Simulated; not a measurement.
# O4Mn2Ti2, PBE +U: a self-consistent calculation at fixed positions

Program: an electronic-structure code (development build), plane waves with its own PAW datasets. The cell is a known structure type with other elements put in, at an estimated volume. It was generated, and needn't be a real material.

## Input

Lengths are in Å, energies in eV and positions fractional. Keys for the starting density, mixing and convergence are left out.

```yaml
crystal:
  lattice:
    - [3.13702164, 0.0, 0.0]
    - [-1.56851032, 2.71674286, 0.0]
    - [0.0, 0.0, 11.83385825]
  atoms:
    - { symbol: O, position: [0.3333, 0.6667, 0.0892], spin: 0.0 }
    - { symbol: O, position: [0.6666, 0.3333, 0.5892], spin: 0.0 }
    - { symbol: O, position: [0.3333, 0.6667, 0.4108], spin: 0.0 }
    - { symbol: O, position: [0.6667, 0.3334, 0.9108], spin: 0.0 }
    - { symbol: Mn, position: [0.3333, 0.6667, 0.25], spin: 4.5 }
    - { symbol: Mn, position: [0.6666, 0.3333, 0.75], spin: 4.5 }
    - { symbol: Ti, position: [0.0, 0.0, 0.0], spin: 1.0 }
    - { symbol: Ti, position: [0.0, 0.0, 0.5], spin: 1.0 }
kpoints:
  mp_grid: { grid: [7, 7, 2], shift: [0.0, 0.0, 0.0] }
magnetization:
  spin_polarized: true
scf:
  occupations: { method: fermi_dirac }
hamiltonian:
  pseudopotentials: { kind: paw }
  xc: pbe
  hubbard:
    projectors: all-electron-ortho-atomic
    sites: [{ species: Mn, l: d, u_eff: 4.93 }]
basis:
  ecutwfc: 420
```

## Result

- Free energy: -15069.3485 eV per cell, -1883.6686 eV per atom (its zero depends on the PAW datasets)
- Energy extrapolated to zero smearing: -15069.2690 eV per cell
- Valence electrons: 78
- k-points at the start of the run: 50
- Spin: collinear
- Total spin moment of the cell: about 6.5 μB

Electrons near each atom are the smooth valence density's integral over a sphere (radii in Å: O 0.95, Mn 1.40, Ti 1.40). The spheres may overlap, only waves up to 11 Å⁻¹ are summed, and the values aren't ionic charges. The spin moments are the program's own, from other spheres that don't overlap.

| Atom | Electrons | Spin moment, μB |
|---|---|---|
| O 1 | 5.76 | -0.02 |
| O 2 | 5.76 | -0.02 |
| O 3 | 5.76 | -0.02 |
| O 4 | 5.76 | -0.02 |
| Mn 5 | 14.48 | 3.56 |
| Mn 6 | 14.48 | 3.56 |
| Ti 7 | 11.27 | -0.63 |
| Ti 8 | 11.27 | -0.63 |

Long-wave Fourier components of the smooth valence density, as its integral over the cell times exp(-iG·r), in electrons:

| h k l | d, Å | Re | Im |
|---|---|---|---|
| 0 0 2 | 5.917 | 3.47 | 0.00 |
| 0 0 4 | 2.958 | 23.8 | 0.00 |
| 0 1 0 | 2.717 | -4.62 | 0.00 |
| 1 0 0 | 2.717 | -4.63 | 0.00 |
| 1 -1 0 | 2.717 | -4.63 | -0.01 |
| 0 1 1 | 2.648 | 24.0 | 0.00 |
| 0 1 -1 | 2.648 | -24.0 | 0.00 |
| 1 0 1 | 2.648 | -24.0 | -0.01 |
| 1 0 -1 | 2.648 | 24.0 | 0.01 |
| 1 -1 1 | 2.648 | 24.0 | 0.01 |
| 1 -1 -1 | 2.648 | -24.0 | -0.01 |
| 0 1 2 | 2.469 | 17.9 | 0.00 |
| 0 1 -2 | 2.469 | 17.9 | 0.00 |
| 1 0 2 | 2.469 | 17.9 | 0.00 |

This state isn't known to be the ground state.
